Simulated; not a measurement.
# Bi2O4HoCl, PBE: a self-consistent calculation at fixed positions

Program: an electronic-structure code (development build), plane waves with its own PAW datasets. The cell is a known structure type with other elements put in, at an estimated volume. It was generated, and needn't be a real material.

## Input

Lengths are in Å, energies in eV and positions fractional. Keys for the starting density, mixing and convergence are left out.

```yaml
crystal:
  lattice:
    - [3.87873338, 0.0, 0.0]
    - [0.0, 3.87873338, 0.0]
    - [0.0, 0.0, 9.17351313]
  atoms:
    - { symbol: Bi, position: [0.5, 0.5, 0.7284] }
    - { symbol: Bi, position: [0.5, 0.5, 0.2716] }
    - { symbol: O, position: [0.5, 0.0, 0.847] }
    - { symbol: O, position: [0.0, 0.5, 0.847] }
    - { symbol: O, position: [0.5, 0.0, 0.153] }
    - { symbol: O, position: [0.0, 0.5, 0.153] }
    - { symbol: Ho, position: [0.0, 0.0, 0.0] }
    - { symbol: Cl, position: [0.0, 0.0, 0.5] }
kpoints:
  mp_grid: { grid: [5, 5, 2], shift: [0.0, 0.0, 0.5] }
magnetization:
  spin_polarized: true
scf:
  occupations: { method: fermi_dirac, width: 0.1434 }
hamiltonian:
  pseudopotentials: { kind: paw }
  xc: pbe
basis:
  ecutwfc: 420
```

## Result

- Free energy: -39467.3593 eV per cell, -4933.4199 eV per atom (its zero depends on the PAW datasets)
- Energy extrapolated to zero smearing: -39467.3260 eV per cell
- Valence electrons: 82
- k-points at the start of the run: 25 (the crystal's symmetry wasn't imposed)
- Spin: collinear
- Total spin moment of the cell: about 4.0 μB

Electrons near each atom are the smooth valence density's integral over a sphere (radii in Å: Bi 1.40, O 0.95, Ho 1.40, Cl 1.28). The spheres may overlap, only waves up to 11 Å⁻¹ are summed, and the values aren't ionic charges. The spin moments are the program's own, from other spheres that don't overlap.

| Atom | Electrons | Spin moment, μB |
|---|---|---|
| Bi 1 | 12.74 | 0.00 |
| Bi 2 | 12.74 | 0.00 |
| O 3 | 5.70 | 0.02 |
| O 4 | 5.70 | 0.02 |
| O 5 | 5.70 | 0.02 |
| O 6 | 5.70 | 0.02 |
| Ho 7 | 18.84 | 3.87 |
| Cl 8 | 6.17 | 0.00 |

Long-wave Fourier components of the smooth valence density, as its integral over the cell times exp(-iG·r), in electrons:

| h k l | d, Å | Re | Im |
|---|---|---|---|
| 0 0 1 | 9.174 | 22.8 | 0.00 |
| 0 0 2 | 4.587 | -6.30 | 0.00 |
| 0 1 0 | 3.879 | 0.88 | 0.00 |
| 1 0 0 | 3.879 | 0.88 | 0.00 |
| 0 1 1 | 3.572 | 13.2 | 0.00 |
| 0 1 -1 | 3.572 | 13.2 | 0.00 |
| 1 0 1 | 3.572 | 13.2 | 0.00 |
| 1 0 -1 | 3.572 | 13.2 | 0.00 |
| 0 0 3 | 3.058 | -1.36 | 0.00 |
| 0 1 2 | 2.962 | 31.7 | 0.00 |
| 0 1 -2 | 2.962 | 31.7 | 0.00 |
| 1 0 2 | 2.962 | 31.7 | 0.00 |
| 1 0 -2 | 2.962 | 31.7 | 0.00 |
| 1 1 0 | 2.743 | 12.8 | 0.00 |

This state isn't known to be the ground state. An open f shell has many self-consistent states, and a run often ends in a higher one.
